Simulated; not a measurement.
# Cu10Ge4, PBE: a self-consistent calculation at fixed positions

Program: an electronic-structure code (development build), plane waves with its own PAW datasets. The cell is a known structure type with other elements put in, then strained and with its atoms displaced. It was generated, and needn't be a real material.

## Input

Lengths are in Å, energies in eV and positions fractional. Keys for the starting density, mixing and convergence are left out.

```yaml
crystal:
  lattice:
    - [0.112047, -0.055269, 5.343648]
    - [5.751306, 0.05899, 0.121964]
    - [2.876759, 5.650267, -2.669106]
  atoms:
    - { symbol: Cu, position: [0.384236, 0.937834, 0.816708] }
    - { symbol: Cu, position: [0.594188, 0.081394, 0.181498] }
    - { symbol: Cu, position: [0.085559, 0.759506, 0.196677] }
    - { symbol: Cu, position: [0.937365, 0.248901, 0.816547] }
    - { symbol: Cu, position: [0.526108, 0.719124, 0.549766] }
    - { symbol: Cu, position: [0.991445, 0.271496, 0.473069] }
    - { symbol: Cu, position: [0.491493, 0.251574, 0.480434] }
    - { symbol: Cu, position: [0.028913, 0.736938, 0.531685] }
    - { symbol: Cu, position: [0.252715, 0.490099, 0.98853] }
    - { symbol: Cu, position: [0.771941, 0.500144, 0.992427] }
    - { symbol: Ge, position: [0.130974, 0.110887, 0.249538] }
    - { symbol: Ge, position: [0.885582, 0.872143, 0.766329] }
    - { symbol: Ge, position: [0.383125, 0.371691, 0.758241] }
    - { symbol: Ge, position: [0.636865, 0.616091, 0.253045] }
kpoints:
  mp_grid: { grid: [4, 4, 3], shift: [0.5, 0.5, 0.0] }
magnetization:
  spin_polarized: false
scf:
  occupations: { method: cold, width: 0.042 }
  lower_state_search: "off"
hamiltonian:
  pseudopotentials: { kind: paw }
  xc: pbe
basis:
  ecutwfc: 420
```

## Result

- Free energy: -83429.3152 eV per cell, -5959.2368 eV per atom (its zero depends on the PAW datasets)
- Energy extrapolated to zero smearing: -83429.3152 eV per cell
- Valence electrons: 246
- k-points at the start of the run: 24
- Spin: not polarised

Electrons near each atom are the smooth valence density's integral over a sphere (radii in Å: Cu 1.40, Ge 1.40). The spheres may overlap, only waves up to 11 Å⁻¹ are summed, and the values aren't ionic charges.

| Atom | Electrons |
|---|---|
| Cu 1 | 18.75 |
| Cu 2 | 18.75 |
| Cu 3 | 18.83 |
| Cu 4 | 18.82 |
| Cu 5 | 18.96 |
| Cu 6 | 19.05 |
| Cu 7 | 18.92 |
| Cu 8 | 19.03 |
| Cu 9 | 19.11 |
| Cu 10 | 19.10 |
| Ge 11 | 13.50 |
| Ge 12 | 13.45 |
| Ge 13 | 13.57 |
| Ge 14 | 13.41 |

Long-wave Fourier components of the smooth valence density, as its integral over the cell times exp(-iG·r), in electrons:

| h k l | d, Å | Re | Im |
|---|---|---|---|
| 0 0 1 | 5.591 | -4.46 | 5.30 |
| 0 1 1 | 5.156 | -8.34 | -5.15 |
| 0 1 0 | 5.068 | -9.17 | -2.90 |
| 1 0 -1 | 4.859 | -2.96 | 0.58 |
| 1 0 0 | 4.779 | 5.91 | -4.28 |
| 1 1 0 | 3.997 | -0.61 | -1.52 |
| 1 -1 -1 | 3.831 | 6.97 | -2.51 |
| 1 1 -1 | 3.254 | -12.4 | 1.35 |
| 1 1 1 | 3.250 | 6.23 | -1.57 |
| 1 -1 -2 | 3.205 | -0.18 | 3.20 |
| 0 1 2 | 3.158 | -21.0 | -6.41 |
| 1 -1 0 | 3.118 | -3.21 | -7.80 |
| 0 1 -1 | 3.098 | -16.0 | 1.02 |
| 1 0 -2 | 3.088 | -5.74 | -5.45 |

This state isn't known to be the ground state.
